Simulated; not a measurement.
# HoRh3B, PBE +U: a self-consistent calculation at fixed positions

Program: an electronic-structure code (development build), plane waves with its own PAW datasets. The cell is a known structure type with other elements put in, at an estimated volume. It was generated, and needn't be a real material.

## Input

Lengths are in Å, energies in eV and positions fractional. Keys for the starting density, mixing and convergence are left out.

```yaml
crystal:
  lattice:
    - [4.12765037, 0.0, 0.0]
    - [0.0, 4.12765037, 0.0]
    - [0.0, 0.0, 4.12765037]
  atoms:
    - { symbol: Ho, position: [0.0, 0.0, 0.0], spin: 4.0 }
    - { symbol: Rh, position: [0.0, 0.5, 0.5], spin: 1.0 }
    - { symbol: Rh, position: [0.5, 0.0, 0.5], spin: 1.0 }
    - { symbol: Rh, position: [0.5, 0.5, 0.0], spin: 1.0 }
    - { symbol: B, position: [0.5, 0.5, 0.5], spin: 0.0 }
kpoints:
  mp_grid: { grid: [4, 4, 4], shift: [0.0, 0.0, 0.0] }
magnetization:
  spin_polarized: true
scf:
  occupations: { method: fermi_dirac, width: 0.0606 }
hamiltonian:
  pseudopotentials: { kind: paw }
  xc: pbe
  hubbard:
    projectors: all-electron-ortho-atomic
    sites: [{ species: Ho, l: f, u_eff: 4.27 }]
basis:
  ecutwfc: 420
```

## Result

- Free energy: -30687.0825 eV per cell, -6137.4165 eV per atom (its zero depends on the PAW datasets)
- Energy extrapolated to zero smearing: -30687.0706 eV per cell
- Valence electrons: 75
- k-points at the start of the run: 36 (the crystal's symmetry wasn't imposed)
- Spin: collinear
- Total spin moment of the cell: about 4.0 μB

Electrons near each atom are the smooth valence density's integral over a sphere (radii in Å: Ho 1.40, Rh 1.40, B 1.15). The spheres may overlap, only waves up to 11 Å⁻¹ are summed, and the values aren't ionic charges. The spin moments are the program's own, from other spheres that don't overlap.

| Atom | Electrons | Spin moment, μB |
|---|---|---|
| Ho 1 | 18.97 | 3.99 |
| Rh 2 | 16.58 | -0.01 |
| Rh 3 | 16.58 | -0.01 |
| Rh 4 | 16.58 | -0.01 |
| B 5 | 3.58 | 0.00 |

Eigenvalues of the Hubbard occupation matrices (spin up; spin down):

- Ho 1 4f: 1.00 1.00 1.00 1.00 1.00 1.00 1.00; 0.01 0.02 0.02 0.02 1.00 1.00 1.00

Long-wave Fourier components of the smooth valence density, as its integral over the cell times exp(-iG·r), in electrons:

| h k l | d, Å | Re | Im |
|---|---|---|---|
| 0 0 1 | 4.128 | 0.97 | 0.00 |
| 0 1 0 | 4.128 | 0.97 | 0.00 |
| 1 0 0 | 4.128 | 0.97 | 0.00 |
| 0 1 1 | 2.919 | 3.96 | 0.00 |
| 0 1 -1 | 2.919 | 3.96 | 0.00 |
| 1 0 1 | 2.919 | 3.96 | 0.00 |
| 1 0 -1 | 2.919 | 3.96 | 0.00 |
| 1 1 0 | 2.919 | 3.96 | 0.00 |
| 1 -1 0 | 2.919 | 3.96 | 0.00 |
| 1 1 1 | 2.383 | 35.6 | 0.00 |
| 1 1 -1 | 2.383 | 35.6 | 0.00 |
| 1 -1 1 | 2.383 | 35.6 | 0.00 |
| 1 -1 -1 | 2.383 | 35.6 | 0.00 |
| 0 0 2 | 2.064 | 31.0 | 0.00 |

This state isn't known to be the ground state. An open f shell has many self-consistent states, and a run often ends in a higher one.
